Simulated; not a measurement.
# Sc2H2Br2, r2SCAN: a self-consistent calculation at fixed positions

Program: an electronic-structure code (development build), plane waves with its own PAW datasets. The cell is a known structure type with other elements put in, then strained and with its atoms displaced. It was generated, and needn't be a real material.

## Input

Lengths are in Å, energies in eV and positions fractional. Keys for the starting density, mixing and convergence are left out.

```yaml
crystal:
  lattice:
    - [4.039331, 0.046702, -0.001557]
    - [0.046702, 3.97846, 0.028147]
    - [-0.002534, 0.04581, 6.590473]
  atoms:
    - { symbol: Sc, position: [0.022376, 0.469442, 0.194288] }
    - { symbol: Sc, position: [0.523194, 0.023266, 0.827562] }
    - { symbol: H, position: [0.96449, 0.964661, 0.035862] }
    - { symbol: H, position: [0.48367, 0.438949, 0.002219] }
    - { symbol: Br, position: [0.998962, 0.569602, 0.67415] }
    - { symbol: Br, position: [0.527814, 0.05272, 0.318447] }
kpoints:
  mp_grid: { grid: [5, 5, 3], shift: [0.5, 0.5, 0.5] }
magnetization:
  spin_polarized: false
scf:
  occupations: { method: fermi_dirac }
  lower_state_search: "off"
hamiltonian:
  pseudopotentials: { kind: paw }
  xc: r2scan
basis:
  ecutwfc: 500
```

## Result

- Free energy: -9903.3645 eV per cell, -1650.5608 eV per atom (its zero depends on the PAW datasets)
- Energy extrapolated to zero smearing: -9903.2611 eV per cell
- Valence electrons: 38
- k-points at the start of the run: 38
- Spin: not polarised

Electrons near each atom are the smooth valence density's integral over a sphere (radii in Å: Sc 1.40, H 0.66, Br 1.40). The spheres may overlap, only waves up to 11 Å⁻¹ are summed, and the values aren't ionic charges.

| Atom | Electrons |
|---|---|
| Sc 1 | 9.39 |
| Sc 2 | 9.35 |
| H 3 | 0.65 |
| H 4 | 0.66 |
| Br 5 | 6.15 |
| Br 6 | 6.20 |

Long-wave Fourier components of the smooth valence density, as its integral over the cell times exp(-iG·r), in electrons:

| h k l | d, Å | Re | Im |
|---|---|---|---|
| 0 0 1 | 6.590 | 4.54 | -0.88 |
| 1 0 0 | 4.038 | 0.07 | 0.94 |
| 0 1 0 | 3.977 | 0.25 | -2.35 |
| 1 0 -1 | 3.445 | 0.19 | 6.31 |
| 1 0 1 | 3.442 | -2.32 | -6.39 |
| 0 1 1 | 3.427 | -1.81 | 5.05 |
| 0 1 -1 | 3.384 | 3.69 | -7.68 |
| 0 0 2 | 3.295 | -11.4 | 0.70 |
| 1 1 0 | 2.867 | -15.2 | 4.46 |
| 1 -1 0 | 2.801 | -14.8 | 0.30 |
| 1 1 1 | 2.638 | -3.07 | 0.79 |
| 1 1 -1 | 2.620 | -0.06 | 0.08 |
| 1 -1 -1 | 2.588 | -3.51 | 0.89 |
| 1 -1 1 | 2.568 | 0.82 | 1.03 |

This state isn't known to be the ground state.
